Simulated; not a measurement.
# Tl2La6, PBE with spin-orbit coupling: a self-consistent calculation at fixed positions

Program: an electronic-structure code (development build), plane waves with its own PAW datasets. The cell is strained, with displaced atoms. It was generated, and needn't be a real material.

## Input

Lengths are in Å, energies in eV and positions fractional. Keys for the starting density, mixing and convergence are left out.

```yaml
crystal:
  lattice:
    - [10.270569, -0.152556, 0.102923]
    - [-0.076278, 5.21753, -0.062807]
    - [0.051461, -0.062807, 5.176816]
  atoms:
    - { symbol: Tl, position: [0.002301, 0.977961, 0.959433] }
    - { symbol: Tl, position: [0.516499, 0.040709, 0.995098] }
    - { symbol: La, position: [0.987382, 0.499858, 0.533938] }
    - { symbol: La, position: [0.48062, 0.488237, 0.502758] }
    - { symbol: La, position: [0.277555, 0.035072, 0.491783] }
    - { symbol: La, position: [0.76173, 0.070297, 0.4544] }
    - { symbol: La, position: [0.228, 0.488389, 0.010649] }
    - { symbol: La, position: [0.728324, 0.514361, 0.008571] }
kpoints:
  mp_grid: { grid: [2, 4, 4], shift: [0.5, 0.5, 0.0] }
magnetization:
  noncollinear: true
  spin_orbit: true
scf:
  occupations: { method: fermi_dirac }
hamiltonian:
  pseudopotentials: { kind: paw_fr }
  xc: pbe
basis:
  ecutwfc: 420
```

## Result

- Free energy: -60493.9057 eV per cell, -7561.7382 eV per atom (its zero depends on the PAW datasets)
- Energy extrapolated to zero smearing: -60493.7274 eV per cell
- Valence electrons: 92
- k-points at the start of the run: 16
- Spin: spinor wavefunctions, with every site's spin moment under 0.01 μB

Electrons near each atom are the smooth valence density's integral over a sphere (radii in Å: Tl 1.40, La 1.40). The spheres may overlap, only waves up to 11 Å⁻¹ are summed, and the values aren't ionic charges.

| Atom | Electrons |
|---|---|
| Tl 1 | 11.35 |
| Tl 2 | 11.37 |
| La 3 | 8.27 |
| La 4 | 8.30 |
| La 5 | 8.29 |
| La 6 | 8.28 |
| La 7 | 8.25 |
| La 8 | 8.27 |

Long-wave Fourier components of the smooth valence density, as its integral over the cell times exp(-iG·r), in electrons:

| h k l | d, Å | Re | Im |
|---|---|---|---|
| 1 0 0 | 10.266 | -0.86 | 0.79 |
| 0 1 0 | 5.215 | 4.37 | -6.59 |
| 0 0 1 | 5.175 | 5.81 | 1.25 |
| 2 0 0 | 5.133 | 6.25 | 0.18 |
| 1 -1 0 | 4.705 | -1.05 | -3.56 |
| 1 0 1 | 4.657 | 2.02 | 4.83 |
| 1 1 0 | 4.596 | 0.07 | 4.94 |
| 1 0 -1 | 4.585 | -0.82 | -2.03 |
| 0 1 -1 | 3.718 | 7.34 | 2.81 |
| 2 -1 0 | 3.712 | 6.00 | -0.69 |
| 2 0 1 | 3.680 | 6.00 | -3.62 |
| 0 1 1 | 3.630 | 5.48 | 3.02 |
| 2 0 -1 | 3.609 | 5.93 | -15.2 |
| 2 1 0 | 3.606 | 6.99 | 3.15 |

This state isn't known to be the ground state.
